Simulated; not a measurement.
# Cr4Br4, PBE with spin-orbit coupling: a self-consistent calculation at fixed positions

Program: an electronic-structure code (development build), plane waves with its own PAW datasets. The cell is a known structure type with other elements put in, at an estimated volume. It was generated, and needn't be a real material.

## Input

Lengths are in Å, energies in eV and positions fractional. Keys for the starting density, mixing and convergence are left out.

```yaml
crystal:
  lattice:
    - [2.12020752, 6.36062156, -5.00317188]
    - [4.24041404, 0.0, 0.0]
    - [-2.12020752, 2.12020652, 5.00317188]
  atoms:
    - { symbol: Cr, position: [0.4475, 0.105, 0.6575], spin: 3, spin_axis: [0.25344, 0.76032, -0.59806] }
    - { symbol: Cr, position: [0.9475, 0.105, 0.1575], spin: 3, spin_axis: [0.25344, 0.76032, -0.59806] }
    - { symbol: Cr, position: [0.0525, 0.895, 0.8425], spin: 3, spin_axis: [0.25344, 0.76032, -0.59806] }
    - { symbol: Cr, position: [0.5525, 0.895, 0.3425], spin: 3, spin_axis: [0.25344, 0.76032, -0.59806] }
    - { symbol: Br, position: [0.3225, 0.355, 0.0325] }
    - { symbol: Br, position: [0.8225, 0.355, 0.5325] }
    - { symbol: Br, position: [0.1775, 0.645, 0.4675] }
    - { symbol: Br, position: [0.6775, 0.645, 0.9675] }
kpoints:
  mp_grid: { grid: [3, 5, 4], shift: [0.0, 0.0, 0.0] }
magnetization:
  noncollinear: true
  spin_orbit: true
scf:
  occupations: { method: fermi_dirac }
hamiltonian:
  pseudopotentials: { kind: paw_fr }
  xc: pbe
basis:
  ecutwfc: 420
```

## Result

The moments were held by a constraint that the input above leaves out: spin_locking {"lock_directions": true}.

- Free energy: -24639.2289 eV per cell, -3079.9036 eV per atom (its zero depends on the PAW datasets)
- Energy extrapolated to zero smearing: -24639.1015 eV per cell
- Valence electrons: 84
- k-points at the start of the run: 31
- Spin: spinor wavefunctions
- Total spin moment of the cell: about (2.4, 7.2, -5.6) μB

Electrons near each atom are the smooth valence density's integral over a sphere (radii in Å: Cr 1.40, Br 1.40). The spheres may overlap, only waves up to 11 Å⁻¹ are summed, and the values aren't ionic charges. The spin moments are the program's own, under a smooth weight round each atom that overlaps its neighbours', so an atom can show some of a neighbour's spin and they needn't add up to the total.

| Atom | Electrons | Spin moment (x, y, z), μB |
|---|---|---|
| Cr 1 | 13.27 | 0.48, 1.45, -1.14 |
| Cr 2 | 13.27 | 0.48, 1.45, -1.14 |
| Cr 3 | 13.27 | 0.48, 1.45, -1.14 |
| Cr 4 | 13.27 | 0.48, 1.45, -1.14 |
| Br 5 | 6.12 | 0.01, 0.03, -0.02 |
| Br 6 | 6.12 | 0.01, 0.03, -0.02 |
| Br 7 | 6.12 | 0.01, 0.03, -0.02 |
| Br 8 | 6.12 | 0.01, 0.03, -0.02 |

Long-wave Fourier components of the smooth valence density, as its integral over the cell times exp(-iG·r), in electrons:

| h k l | d, Å | Re | Im |
|---|---|---|---|
| 1 0 -1 | 5.003 | 7.02 | 0.00 |
| 1 1 -1 | 3.904 | 24.2 | 0.00 |
| 2 0 0 | 3.904 | 24.2 | 0.00 |
| 0 1 0 | 3.904 | 24.2 | 0.00 |
| 1 0 1 | 3.904 | 24.2 | 0.00 |
| 1 -1 1 | 2.998 | 49.2 | 0.00 |
| 2 1 0 | 2.998 | 49.2 | 0.00 |
| 2 1 -2 | 2.622 | -5.38 | 0.00 |
| 3 0 -1 | 2.622 | -5.38 | 0.00 |
| 0 0 2 | 2.622 | -5.38 | 0.00 |
| 1 -1 -1 | 2.622 | -5.38 | 0.00 |
| 3 1 -1 | 2.572 | 6.53 | 0.00 |
| 0 1 -2 | 2.572 | 6.53 | 0.00 |
| 2 -1 0 | 2.572 | 6.53 | 0.00 |
